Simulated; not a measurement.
# Ir4P6, PBE: a self-consistent calculation at fixed positions

Program: an electronic-structure code (development build), plane waves with its own PAW datasets. The cell is a known structure type with other elements put in, at an estimated volume. It was generated, and needn't be a real material.

## Input

Lengths are in Å, energies in eV and positions fractional. Keys for the starting density, mixing and convergence are left out.

```yaml
crystal:
  lattice:
    - [5.629939, 0.0, 0.0]
    - [2.814969, -6.932516, 0.0]
    - [1.415954, 0.0, -4.258992]
  atoms:
    - { symbol: Ir, position: [0.1086, 0.7828, 0.0] }
    - { symbol: Ir, position: [0.8914, 0.2172, 0.0] }
    - { symbol: Ir, position: [0.5, 0.5, 0.5] }
    - { symbol: Ir, position: [0.0, 0.5, 0.5] }
    - { symbol: P, position: [0.6848, 0.0, 0.526] }
    - { symbol: P, position: [0.3152, 0.0, 0.474] }
    - { symbol: P, position: [0.5526, 0.2422, 0.8188] }
    - { symbol: P, position: [0.2052, 0.2422, 0.1812] }
    - { symbol: P, position: [0.4474, 0.7578, 0.1812] }
    - { symbol: P, position: [0.7948, 0.7578, 0.8188] }
kpoints:
  mp_grid: { grid: [4, 3, 4], shift: [0.0, 0.0, 0.5] }
magnetization:
  spin_polarized: false
scf:
  occupations: { method: fermi_dirac, width: 0.0711 }
  lower_state_search: "off"
hamiltonian:
  pseudopotentials: { kind: paw }
  xc: pbe
basis:
  ecutwfc: 420
```

## Result

- Free energy: -52273.2888 eV per cell, -5227.3289 eV per atom (its zero depends on the PAW datasets)
- Energy extrapolated to zero smearing: -52273.2216 eV per cell
- Valence electrons: 98
- k-points at the start of the run: 24
- Spin: not polarised

Electrons near each atom are the smooth valence density's integral over a sphere (radii in Å: Ir 1.40, P 1.39). The spheres may overlap, only waves up to 11 Å⁻¹ are summed, and the values aren't ionic charges.

| Atom | Electrons |
|---|---|
| Ir 1 | 16.01 |
| Ir 2 | 16.01 |
| Ir 3 | 16.02 |
| Ir 4 | 16.02 |
| P 5 | 5.05 |
| P 6 | 5.05 |
| P 7 | 5.49 |
| P 8 | 5.50 |
| P 9 | 5.49 |
| P 10 | 5.50 |

Long-wave Fourier components of the smooth valence density, as its integral over the cell times exp(-iG·r), in electrons:

| h k l | d, Å | Re | Im |
|---|---|---|---|
| 0 1 0 | 6.933 | -15.4 | 0.00 |
| 1 1 0 | 4.985 | 14.2 | 0.00 |
| 1 0 0 | 4.985 | 14.2 | 0.00 |
| 0 0 1 | 4.259 | -0.77 | 0.00 |
| 1 0 1 | 3.845 | 12.4 | 0.00 |
| 1 1 1 | 3.845 | 12.4 | 0.00 |
| 0 1 1 | 3.629 | 23.5 | 0.00 |
| 0 1 -1 | 3.629 | 23.5 | 0.00 |
| 1 -1 0 | 3.495 | -9.39 | 0.00 |
| 1 2 0 | 3.495 | -9.40 | 0.00 |
| 0 2 0 | 3.466 | -2.78 | 0.00 |
| 1 -1 1 | 3.025 | -3.69 | 0.00 |
| 1 2 1 | 3.025 | -3.69 | 0.00 |
| 1 0 -1 | 2.850 | 19.2 | 0.00 |

This state isn't known to be the ground state.
